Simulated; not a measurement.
# Ir2Ba2O6, a composed functional: a self-consistent calculation at fixed positions

Program: an electronic-structure code (development build), plane waves with its own PAW datasets. The cell is strained, with displaced atoms. It was generated, and needn't be a real material.

## Input

Lengths are in Å, energies in eV and positions fractional. Keys for the starting density, mixing and convergence are left out.

```yaml
crystal:
  lattice:
    - [4.328375, -0.165892, -4.150471]
    - [-0.019819, 4.074851, 0.146073]
    - [4.221414, 0.126255, 4.04351]
  atoms:
    - { symbol: Ir, position: [0.019749, 0.944613, 0.971784] }
    - { symbol: Ir, position: [0.500684, 0.980001, 0.507956] }
    - { symbol: Ba, position: [0.009538, 0.442717, 0.47685] }
    - { symbol: Ba, position: [0.485127, 0.48777, 0.948533] }
    - { symbol: O, position: [0.247395, 0.03454, 0.269269] }
    - { symbol: O, position: [0.750058, 0.014482, 0.76649] }
    - { symbol: O, position: [0.999282, 0.549213, 0.004248] }
    - { symbol: O, position: [0.477887, 0.45719, 0.514564] }
    - { symbol: O, position: [0.187833, 0.977089, 0.737675] }
    - { symbol: O, position: [0.738444, 0.059983, 0.258832] }
kpoints:
  mp_grid: { grid: [3, 5, 3], shift: [0.0, 0.5, 0.5] }
magnetization:
  spin_polarized: false
scf:
  occupations: { method: fermi_dirac }
  lower_state_search: "off"
hamiltonian:
  pseudopotentials: { kind: paw }
  xc: { exchange: rpw86, correlation: pbe }
basis:
  ecutwfc: 420
```

## Result

- Free energy: -39470.3160 eV per cell, -3947.0316 eV per atom (its zero depends on the PAW datasets)
- Energy extrapolated to zero smearing: -39470.1918 eV per cell
- Valence electrons: 90
- k-points at the start of the run: 23
- Spin: not polarised

Electrons near each atom are the smooth valence density's integral over a sphere (radii in Å: Ir 1.40, Ba 1.40, O 0.95). The spheres may overlap, only waves up to 11 Å⁻¹ are summed, and the values aren't ionic charges.

| Atom | Electrons |
|---|---|
| Ir 1 | 17.50 |
| Ir 2 | 16.03 |
| Ba 3 | 7.43 |
| Ba 4 | 7.41 |
| O 5 | 5.60 |
| O 6 | 5.64 |
| O 7 | 6.01 |
| O 8 | 5.71 |
| O 9 | 5.97 |
| O 10 | 5.61 |

Long-wave Fourier components of the smooth valence density, as its integral over the cell times exp(-iG·r), in electrons:

| h k l | d, Å | Re | Im |
|---|---|---|---|
| 1 0 0 | 5.984 | 1.67 | -3.11 |
| 0 0 1 | 5.836 | -1.49 | 4.74 |
| 1 0 1 | 4.274 | 24.2 | 0.88 |
| 1 0 -1 | 4.088 | 24.0 | -0.34 |
| 0 1 0 | 4.067 | 23.7 | 0.80 |
| 1 -1 0 | 3.458 | -0.82 | -3.98 |
| 0 1 1 | 3.410 | -5.20 | 7.89 |
| 1 1 0 | 3.277 | 3.10 | 4.38 |
| 0 1 -1 | 3.268 | 2.35 | 4.46 |
| 2 0 0 | 2.992 | 18.0 | -4.96 |
| 1 -1 -1 | 2.992 | 15.2 | -11.4 |
| 1 -1 1 | 2.958 | 15.9 | -1.97 |
| 1 1 1 | 2.934 | 15.0 | 10.7 |
| 0 0 2 | 2.918 | 15.4 | 5.91 |

This state isn't known to be the ground state.
